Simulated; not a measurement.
# Te3Li6, PBE: a self-consistent calculation at fixed positions

Program: an electronic-structure code (development build), plane waves with its own PAW datasets. The cell is a slab in vacuum. It was generated, and needn't be a real material.

## Input

Lengths are in Å, energies in eV and positions fractional. Keys for the starting density, mixing and convergence are left out.

```yaml
crystal:
  lattice:
    - [4.617999, 0.0, 0.0]
    - [2.279383, -4.034886, 0.0]
    - [0.0, 0.0, 18.67089]
  atoms:
    - { symbol: Te, position: [0.298294, 0.166078, 0.18587] }
    - { symbol: Te, position: [0.676723, 0.489301, 0.399963] }
    - { symbol: Te, position: [0.944258, 0.768128, 0.605909] }
    - { symbol: Li, position: [0.318046, 0.250837, 0.026863] }
    - { symbol: Li, position: [0.713427, 0.555047, 0.245547] }
    - { symbol: Li, position: [0.940994, 0.826297, 0.417916] }
    - { symbol: Li, position: [0.973128, 0.921218, 0.129008] }
    - { symbol: Li, position: [0.271709, 0.288511, 0.329807] }
    - { symbol: Li, position: [0.578774, 0.601129, 0.534364] }
kpoints:
  mp_grid: { grid: [5, 5, 1], shift: [0.0, 0.0, 0.0] }
magnetization:
  spin_polarized: false
scf:
  occupations: { method: cold, width: 0.0463 }
  lower_state_search: "off"
hamiltonian:
  pseudopotentials: { kind: paw }
  xc: pbe
basis:
  ecutwfc: 420
```

## Result

- Free energy: -22172.5587 eV per cell, -2463.6176 eV per atom (its zero depends on the PAW datasets)
- Energy extrapolated to zero smearing: -22172.5579 eV per cell
- Valence electrons: 66
- k-points at the start of the run: 13
- Spin: not polarised

Electrons near each atom are the smooth valence density's integral over a sphere (radii in Å: Te 1.40, Li 1.40). The spheres may overlap, only waves up to 11 Å⁻¹ are summed, and the values aren't ionic charges.

| Atom | Electrons |
|---|---|
| Te 1 | 14.24 |
| Te 2 | 14.26 |
| Te 3 | 13.96 |
| Li 4 | 2.26 |
| Li 5 | 2.62 |
| Li 6 | 2.75 |
| Li 7 | 2.57 |
| Li 8 | 2.64 |
| Li 9 | 2.71 |

Long-wave Fourier components of the smooth valence density, as its integral over the cell times exp(-iG·r), in electrons:

| h k l | d, Å | Re | Im |
|---|---|---|---|
| 0 0 1 | 18.671 | -20.9 | -22.9 |
| 0 0 2 | 9.335 | -0.20 | -11.5 |
| 0 0 3 | 6.224 | -2.56 | 3.12 |
| 0 0 4 | 4.668 | -20.7 | 11.5 |
| 0 1 0 | 4.035 | -5.86 | 1.48 |
| 1 0 0 | 4.021 | 2.84 | 3.58 |
| 1 1 0 | 3.995 | -9.49 | -0.52 |
| 0 1 1 | 3.944 | -3.97 | -12.9 |
| 0 1 -1 | 3.944 | 29.7 | -17.9 |
| 1 0 1 | 3.931 | -11.0 | -7.04 |
| 1 0 -1 | 3.931 | 1.28 | -28.7 |
| 1 1 1 | 3.907 | -21.7 | 6.00 |
| 1 1 -1 | 3.907 | 6.30 | -6.84 |
| 0 0 5 | 3.734 | 32.0 | 3.41 |

This state isn't known to be the ground state.
